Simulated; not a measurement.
# CoSiNi2S4, PBE: a self-consistent calculation at fixed positions

Program: an electronic-structure code (development build), plane waves with its own PAW datasets. The cell is a known structure type with other elements put in, then strained and with its atoms displaced. It was generated, and needn't be a real material.

## Input

Lengths are in Å, energies in eV and positions fractional. Keys for the starting density, mixing and convergence are left out.

```yaml
crystal:
  lattice:
    - [-0.128966, 5.445929, 0.243992]
    - [5.279591, -0.128966, 0.090291]
    - [2.486847, 2.419421, -4.84504]
  atoms:
    - { symbol: Co, position: [0.952819, 0.024497, 0.015748], spin: 3, spin_axis: [0.31964, 0.71369, -0.62327] }
    - { symbol: Si, position: [0.454798, 0.458521, 0.019638] }
    - { symbol: Ni, position: [0.737444, 0.22179, 0.535995], spin: 2, spin_axis: [-0.45468, 0.09892, 0.88514] }
    - { symbol: Ni, position: [0.23332, 0.761556, 0.510976], spin: 2, spin_axis: [0.31964, 0.71369, -0.62327] }
    - { symbol: S, position: [0.442343, 0.435514, 0.727086] }
    - { symbol: S, position: [0.648821, 0.172667, 0.239593] }
    - { symbol: S, position: [0.805293, 0.856207, 0.793093] }
    - { symbol: S, position: [0.190335, 0.572543, 0.248288] }
kpoints:
  mp_grid: { grid: [4, 4, 4], shift: [0.5, 0.5, 0.0] }
magnetization:
  noncollinear: true
  spin_orbit: false
scf:
  occupations: { method: fermi_dirac }
hamiltonian:
  pseudopotentials: { kind: paw }
  xc: pbe
basis:
  ecutwfc: 420
```

## Result

- Free energy: -21048.9078 eV per cell, -2631.1135 eV per atom (its zero depends on the PAW datasets)
- Energy extrapolated to zero smearing: -21048.7785 eV per cell
- Valence electrons: 81
- k-points at the start of the run: 32
- Spin: spinor wavefunctions
- Total spin moment of the cell: about (1.2, 3.2, -2.4) μB

Electrons near each atom are the smooth valence density's integral over a sphere (radii in Å: Co 1.39, Si 1.40, Ni 1.38, S 1.32). The spheres may overlap, only waves up to 11 Å⁻¹ are summed, and the values aren't ionic charges. The spin moments are the program's own, under a smooth weight round each atom that overlaps its neighbours', so an atom can show some of a neighbour's spin and they needn't add up to the total.

| Atom | Electrons | Spin moment (x, y, z), μB |
|---|---|---|
| Co 1 | 16.45 | 0.55, 1.45, -1.07 |
| Si 2 | 4.83 | 0.01, 0.04, -0.03 |
| Ni 3 | 18.00 | 0.18, 0.48, -0.36 |
| Ni 4 | 17.42 | 0.25, 0.65, -0.48 |
| S 5 | 5.79 | 0.03, 0.07, -0.05 |
| S 6 | 5.73 | 0.05, 0.12, -0.09 |
| S 7 | 5.61 | 0.05, 0.12, -0.09 |
| S 8 | 5.66 | 0.03, 0.08, -0.06 |

Long-wave Fourier components of the smooth valence density, as its integral over the cell times exp(-iG·r), in electrons:

| h k l | d, Å | Re | Im |
|---|---|---|---|
| 0 0 1 | 4.994 | -13.4 | 2.76 |
| 1 0 0 | 4.965 | 8.70 | 5.81 |
| 0 1 0 | 4.737 | 13.1 | -2.87 |
| 0 1 1 | 4.591 | 8.45 | -2.36 |
| 1 0 1 | 4.589 | 7.20 | 2.59 |
| 1 -1 0 | 3.880 | -14.7 | 8.00 |
| 1 1 1 | 3.688 | -13.7 | 1.02 |
| 1 -1 -1 | 3.123 | 38.4 | 2.05 |
| 1 1 0 | 3.104 | 42.6 | 16.0 |
| 1 -1 1 | 3.007 | 40.0 | 11.2 |
| 1 0 -1 | 2.964 | 14.5 | 6.68 |
| 0 1 -1 | 2.865 | 8.72 | -1.83 |
| 1 1 2 | 2.846 | 37.1 | -13.4 |
| 0 1 2 | 2.768 | 10.2 | -2.45 |

This state isn't known to be the ground state.
